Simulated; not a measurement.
# F6KVCs2, PBE: a self-consistent calculation at fixed positions

Program: an electronic-structure code (development build), plane waves with its own PAW datasets. The cell is a slab in vacuum. It was generated, and needn't be a real material.

## Input

Lengths are in Å, energies in eV and positions fractional. Keys for the starting density, mixing and convergence are left out.

```yaml
crystal:
  lattice:
    - [6.516073, 0.0, 0.0]
    - [0.198563, -8.919101, 0.0]
    - [0.0, 0.0, 14.961329]
  atoms:
    - { symbol: F, position: [0.314939, 0.114436, 0.139592] }
    - { symbol: F, position: [0.106247, 0.324677, 0.04181] }
    - { symbol: F, position: [0.38536, 0.608819, 0.175676] }
    - { symbol: F, position: [0.11167, 0.886826, 0.048951] }
    - { symbol: F, position: [0.831187, 0.603694, 0.171595] }
    - { symbol: F, position: [0.886141, 0.100644, 0.139846] }
    - { symbol: K, position: [0.10594, 0.614848, 0.049006] }
    - { symbol: V, position: [0.112676, 0.116165, 0.047258] }
    - { symbol: Cs, position: [0.607476, 0.352355, 0.048902] }
    - { symbol: Cs, position: [0.61336, 0.856663, 0.045174] }
kpoints:
  mp_grid: { grid: [3, 2, 1], shift: [0.0, 0.5, 0.0] }
magnetization:
  spin_polarized: false
scf:
  occupations: { method: fermi_dirac }
  lower_state_search: "off"
hamiltonian:
  pseudopotentials: { kind: paw }
  xc: pbe
basis:
  ecutwfc: 420
```

## Result

- Free energy: -20645.5440 eV per cell, -2064.5544 eV per atom (its zero depends on the PAW datasets)
- Energy extrapolated to zero smearing: -20645.3365 eV per cell
- Valence electrons: 82
- k-points at the start of the run: 3
- Spin: not polarised

Electrons near each atom are the smooth valence density's integral over a sphere (radii in Å: F 0.96, K 1.40, V 1.40, Cs 1.40). The spheres may overlap, only waves up to 11 Å⁻¹ are summed, and the values aren't ionic charges.

| Atom | Electrons |
|---|---|
| F 1 | 6.63 |
| F 2 | 6.70 |
| F 3 | 6.57 |
| F 4 | 6.66 |
| F 5 | 6.57 |
| F 6 | 6.61 |
| K 7 | 7.88 |
| V 8 | 12.40 |
| Cs 9 | 6.66 |
| Cs 10 | 6.66 |

Long-wave Fourier components of the smooth valence density, as its integral over the cell times exp(-iG·r), in electrons:

| h k l | d, Å | Re | Im |
|---|---|---|---|
| 0 0 1 | 14.961 | 64.9 | -39.0 |
| 0 1 0 | 8.919 | 4.78 | -4.19 |
| 0 1 1 | 7.661 | 6.75 | -5.46 |
| 0 1 -1 | 7.661 | 6.52 | -5.83 |
| 0 0 2 | 7.481 | 28.7 | -51.5 |
| 1 0 0 | 6.514 | 15.4 | -12.4 |
| 1 0 1 | 5.973 | 11.4 | -16.4 |
| 1 0 -1 | 5.973 | 18.5 | -7.38 |
| 0 1 2 | 5.732 | 5.09 | -11.1 |
| 0 1 -2 | 5.732 | 11.6 | -2.84 |
| 1 1 0 | 5.317 | 1.89 | -10.7 |
| 1 -1 0 | 5.206 | 11.5 | -0.13 |
| 1 1 1 | 5.010 | -4.34 | -9.94 |
| 1 1 -1 | 5.010 | 6.44 | -6.66 |

This state isn't known to be the ground state.
